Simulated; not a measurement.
# Ca4H4Cl4, r2SCAN: a self-consistent calculation at fixed positions

Program: an electronic-structure code (development build), plane waves with its own PAW datasets. The cell is a slab in vacuum. It was generated, and needn't be a real material.

## Input

Lengths are in Å, energies in eV and positions fractional. Keys for the starting density, mixing and convergence are left out.

```yaml
crystal:
  lattice:
    - [4.028085, 0.0, 0.0]
    - [-0.086569, -7.003429, 0.0]
    - [0.0, 0.0, 17.623692]
  atoms:
    - { symbol: Ca, position: [0.538451, 0.142081, 0.045508] }
    - { symbol: Ca, position: [0.609344, 0.126586, 0.28738] }
    - { symbol: Ca, position: [0.052805, 0.836308, 0.162226] }
    - { symbol: Ca, position: [0.070622, 0.855412, 0.402145] }
    - { symbol: H, position: [0.05571, 0.013151, 0.049008] }
    - { symbol: H, position: [0.045084, 0.007349, 0.270246] }
    - { symbol: H, position: [0.564279, 0.003732, 0.172019] }
    - { symbol: H, position: [0.591933, 0.035387, 0.385139] }
    - { symbol: Cl, position: [0.500425, 0.724153, 0.059951] }
    - { symbol: Cl, position: [0.580539, 0.680956, 0.270593] }
    - { symbol: Cl, position: [0.045803, 0.311357, 0.162822] }
    - { symbol: Cl, position: [0.080484, 0.308177, 0.384167] }
kpoints:
  mp_grid: { grid: [5, 3, 1], shift: [0.5, 0.0, 0.0] }
magnetization:
  spin_polarized: false
scf:
  occupations: { method: fermi_dirac, width: 0.023 }
  lower_state_search: "off"
hamiltonian:
  pseudopotentials: { kind: paw }
  xc: r2scan
basis:
  ecutwfc: 500
```

## Result

- Free energy: -11700.0067 eV per cell, -975.0006 eV per atom (its zero depends on the PAW datasets)
- Energy extrapolated to zero smearing: -11700.0067 eV per cell
- Valence electrons: 72
- k-points at the start of the run: 8
- Spin: not polarised

Electrons near each atom are the smooth valence density's integral over a sphere (radii in Å: Ca 1.40, H 0.66, Cl 1.28). The spheres may overlap, only waves up to 11 Å⁻¹ are summed, and the values aren't ionic charges.

| Atom | Electrons |
|---|---|
| Ca 1 | 8.32 |
| Ca 2 | 8.55 |
| Ca 3 | 8.39 |
| Ca 4 | 8.25 |
| H 5 | 0.67 |
| H 6 | 0.70 |
| H 7 | 0.69 |
| H 8 | 0.69 |
| Cl 9 | 6.25 |
| Cl 10 | 6.21 |
| Cl 11 | 6.21 |
| Cl 12 | 6.20 |

Long-wave Fourier components of the smooth valence density, as the integral over the cell of the density times exp(-iG·r), in electrons:

| h k l | d, Å | Re | Im |
|---|---|---|---|
| 0 0 1 | 17.624 | 8.86 | -49.1 |
| 0 0 2 | 8.812 | -6.15 | -2.75 |
| 0 1 0 | 7.003 | 16.8 | 1.00 |
| 0 1 1 | 6.508 | 3.20 | -9.99 |
| 0 1 -1 | 6.508 | 1.31 | 10.9 |
| 0 0 3 | 5.875 | 7.65 | -14.4 |
| 0 1 2 | 5.483 | 3.49 | 0.14 |
| 0 1 -2 | 5.483 | -1.98 | -0.71 |
| 0 1 3 | 4.501 | 5.15 | -9.69 |
| 0 1 -3 | 4.501 | 2.95 | -0.95 |
| 0 0 4 | 4.406 | -6.17 | -4.78 |
| 1 0 0 | 4.028 | 0.67 | -0.22 |
| 1 0 1 | 3.926 | -9.09 | -0.74 |
| 1 0 -1 | 3.926 | -11.2 | 4.51 |

This state isn't known to be the ground state.
